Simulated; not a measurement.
# Sc, PBE: a self-consistent calculation at fixed positions

Program: an electronic-structure code (development build), plane waves with its own PAW datasets. The system is an isolated atom, molecule or cluster in a periodic box.

## Input

Lengths are in Å, energies in eV and positions fractional. Keys for the starting density, mixing and convergence are left out.

```yaml
crystal:
  lattice:
    - [9.04084, 0.0, 0.0]
    - [0.0, 8.760211, 0.0]
    - [0.0, 0.0, 8.382956]
  atoms:
    - { symbol: Sc, position: [0.90915, 0.116269, 0.992883] }
kpoints:
  mp_grid: { grid: [1, 1, 1], shift: [0.0, 0.0, 0.0] }
magnetization:
  spin_polarized: false
scf:
  occupations: { method: fermi_dirac }
  lower_state_search: "off"
hamiltonian:
  pseudopotentials: { kind: paw }
  xc: pbe
basis:
  ecutwfc: 420
```

## Result

- Free energy: -2131.6610 eV per cell, -2131.6610 eV per atom (its zero depends on the PAW datasets)
- Energy extrapolated to zero smearing: -2131.4979 eV per cell
- Valence electrons: 11
- k-points at the start of the run: 1
- Spin: not polarised

Electrons near each atom are the smooth valence density's integral over a sphere (radii in Å: Sc 1.40). The spheres may overlap, only waves up to 11 Å⁻¹ are summed, and the values aren't ionic charges.

| Atom | Electrons |
|---|---|
| Sc 1 | 9.18 |

Long-wave Fourier components of the smooth valence density, as its integral over the cell times exp(-iG·r), in electrons:

| h k l | d, Å | Re | Im |
|---|---|---|---|
| 1 0 0 | 9.041 | 8.42 | 5.40 |
| 0 1 0 | 8.760 | 7.40 | -6.63 |
| 0 0 1 | 8.383 | 9.84 | 0.44 |
| 1 1 0 | 6.291 | 9.06 | -1.46 |
| 1 -1 0 | 6.291 | 2.44 | 8.84 |
| 1 0 1 | 6.147 | 7.43 | 5.26 |
| 1 0 -1 | 6.147 | 7.87 | 4.57 |
| 0 1 1 | 6.057 | 7.01 | -5.74 |
| 0 1 -1 | 6.057 | 6.47 | -6.34 |
| 1 1 1 | 5.032 | 8.40 | -0.97 |
| 1 1 -1 | 5.032 | 8.29 | -1.72 |
| 1 -1 1 | 5.032 | 1.89 | 8.25 |
| 1 -1 -1 | 5.032 | 2.61 | 8.05 |
| 2 0 0 | 4.520 | 3.37 | 7.35 |

This state isn't known to be the ground state.
